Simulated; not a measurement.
# Tb2Cd2, r2SCAN: a self-consistent calculation at fixed positions

Program: an electronic-structure code (development build), plane waves with its own PAW datasets. The cell matches entry 1524580 of the Crystallography Open Database, at 0.997 times its volume per atom.

## Input

Lengths are in Å, energies in eV and positions fractional. Keys for the starting density, mixing and convergence are left out.

```yaml
crystal:
  lattice:
    - [3.73071639, 3.73071639, 0.0]
    - [3.73071639, -3.73071639, 0.0]
    - [0.0, 0.0, 3.73071639]
  atoms:
    - { symbol: Tb, position: [0.0, 0.0, 0.0], spin: 6.0 }
    - { symbol: Tb, position: [0.5, 0.5, 0.0], spin: 6.0 }
    - { symbol: Cd, position: [0.0, 0.5, 0.5] }
    - { symbol: Cd, position: [0.5, 0.0, 0.5] }
kpoints:
  mp_grid: { grid: [4, 4, 5], shift: [0.5, 0.5, 0.0] }
magnetization:
  spin_polarized: true
scf:
  occupations: { method: fermi_dirac }
hamiltonian:
  pseudopotentials: { kind: paw }
  xc: r2scan
basis:
  ecutwfc: 500
```

## Result

- Free energy: -36451.7478 eV per cell, -9112.9370 eV per atom (its zero depends on the PAW datasets)
- Energy extrapolated to zero smearing: -36451.6750 eV per cell
- Valence electrons: 78
- k-points at the start of the run: 9
- Spin: collinear
- Total spin moment of the cell: about 13.4 μB

Electrons near each atom are the smooth valence density's integral over a sphere (radii in Å: Tb 1.40, Cd 1.40). The spheres may overlap, only waves up to 11 Å⁻¹ are summed, and the values aren't ionic charges. The spin moments are the program's own, from other spheres that don't overlap.

| Atom | Electrons | Spin moment, μB |
|---|---|---|
| Tb 1 | 16.69 | 6.28 |
| Tb 2 | 16.69 | 6.28 |
| Cd 3 | 18.85 | 0.04 |
| Cd 4 | 18.85 | 0.04 |

Long-wave Fourier components of the smooth valence density, as its integral over the cell times exp(-iG·r), in electrons:

| h k l | d, Å | Re | Im |
|---|---|---|---|
| 0 0 1 | 3.731 | -4.05 | 0.00 |
| 1 1 0 | 3.731 | -4.06 | 0.00 |
| 1 -1 0 | 3.731 | -4.06 | 0.00 |
| 0 2 0 | 2.638 | 45.0 | 0.00 |
| 1 1 1 | 2.638 | 45.0 | 0.00 |
| 1 1 -1 | 2.638 | 45.0 | 0.00 |
| 1 -1 1 | 2.638 | 45.0 | 0.00 |
| 1 -1 -1 | 2.638 | 45.0 | 0.00 |
| 2 0 0 | 2.638 | 45.0 | 0.00 |
| 0 2 1 | 2.154 | -3.14 | 0.00 |
| 0 2 -1 | 2.154 | -3.14 | 0.00 |
| 2 0 1 | 2.154 | -3.14 | 0.00 |
| 2 0 -1 | 2.154 | -3.14 | 0.00 |
| 0 0 2 | 1.865 | 30.7 | 0.00 |

This state isn't known to be the ground state. An open f shell has many self-consistent states, and a run often ends in a higher one.
